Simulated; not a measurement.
# H4PdNa2, PBE +U: a self-consistent calculation at fixed positions

Program: an electronic-structure code (development build), plane waves with its own PAW datasets. The cell is a known structure type with other elements put in, at an estimated volume. It was generated, and needn't be a real material.

## Input

Lengths are in Å, energies in eV and positions fractional. Keys for the starting density, mixing and convergence are left out.

```yaml
crystal:
  lattice:
    - [-2.618738, 2.618738, 3.379016]
    - [2.618738, -2.618738, 3.379016]
    - [2.618738, 2.618738, -3.379016]
  atoms:
    - { symbol: H, position: [0.214, 0.214, 0.428] }
    - { symbol: H, position: [0.214, 0.786, 0.0] }
    - { symbol: H, position: [0.786, 0.786, 0.572] }
    - { symbol: H, position: [0.786, 0.214, 0.0] }
    - { symbol: Pd, position: [0.0, 0.0, 0.0] }
    - { symbol: Na, position: [0.75, 0.25, 0.5] }
    - { symbol: Na, position: [0.25, 0.75, 0.5] }
kpoints:
  mp_grid: { grid: [4, 4, 5], shift: [0.0, 0.0, 0.0] }
magnetization:
  spin_polarized: true
  magnetic_field: -268.66
scf:
  occupations: { method: gaussian, width: 0.039 }
hamiltonian:
  pseudopotentials: { kind: paw }
  xc: pbe
  hubbard:
    projectors: all-electron-ortho-atomic
    sites: [{ species: Pd, l: d, u_eff: 3.19 }]
basis:
  ecutwfc: 420
```

## Result

- Free energy: -10010.0766 eV per cell, -1430.0109 eV per atom (its zero depends on the PAW datasets)
- Energy extrapolated to zero smearing: -10010.0766 eV per cell
- Valence electrons: 40
- k-points at the start of the run: 27
- Spin: collinear, with every site's spin moment under 0.01 μB

Electrons near each atom are the smooth valence density's integral over a sphere (radii in Å: H 0.66, Pd 1.40, Na 1.40). The spheres may overlap, only waves up to 11 Å⁻¹ are summed, and the values aren't ionic charges.

| Atom | Electrons |
|---|---|
| H 1 | 0.71 |
| H 2 | 0.71 |
| H 3 | 0.71 |
| H 4 | 0.71 |
| Pd 5 | 17.93 |
| Na 6 | 8.25 |
| Na 7 | 8.25 |

Eigenvalues of the Hubbard occupation matrices (spin up; spin down):

- Pd 5 4d: 0.74 0.97 0.99 1.00 1.00; 0.74 0.97 0.99 1.00 1.00

Long-wave Fourier components of the smooth valence density, as its integral over the cell times exp(-iG·r), in electrons:

| h k l | d, Å | Re | Im |
|---|---|---|---|
| 0 1 0 | 4.140 | 15.0 | 0.00 |
| 0 1 -1 | 4.140 | 15.0 | 0.00 |
| 1 0 0 | 4.140 | 15.0 | 0.00 |
| 1 0 -1 | 4.140 | 15.0 | 0.00 |
| 0 0 1 | 3.704 | -0.82 | 0.00 |
| 1 -1 0 | 3.704 | -0.82 | 0.00 |
| 1 1 -1 | 3.379 | 1.94 | 0.00 |
| 1 -1 1 | 2.619 | 20.6 | 0.00 |
| 1 -1 -1 | 2.619 | 20.6 | 0.00 |
| 0 2 -1 | 2.496 | 22.1 | 0.00 |
| 1 1 0 | 2.496 | 22.1 | 0.00 |
| 1 1 -2 | 2.496 | 22.1 | 0.00 |
| 2 0 -1 | 2.496 | 22.1 | 0.00 |
| 0 1 1 | 2.213 | 7.99 | 0.00 |

This state isn't known to be the ground state.
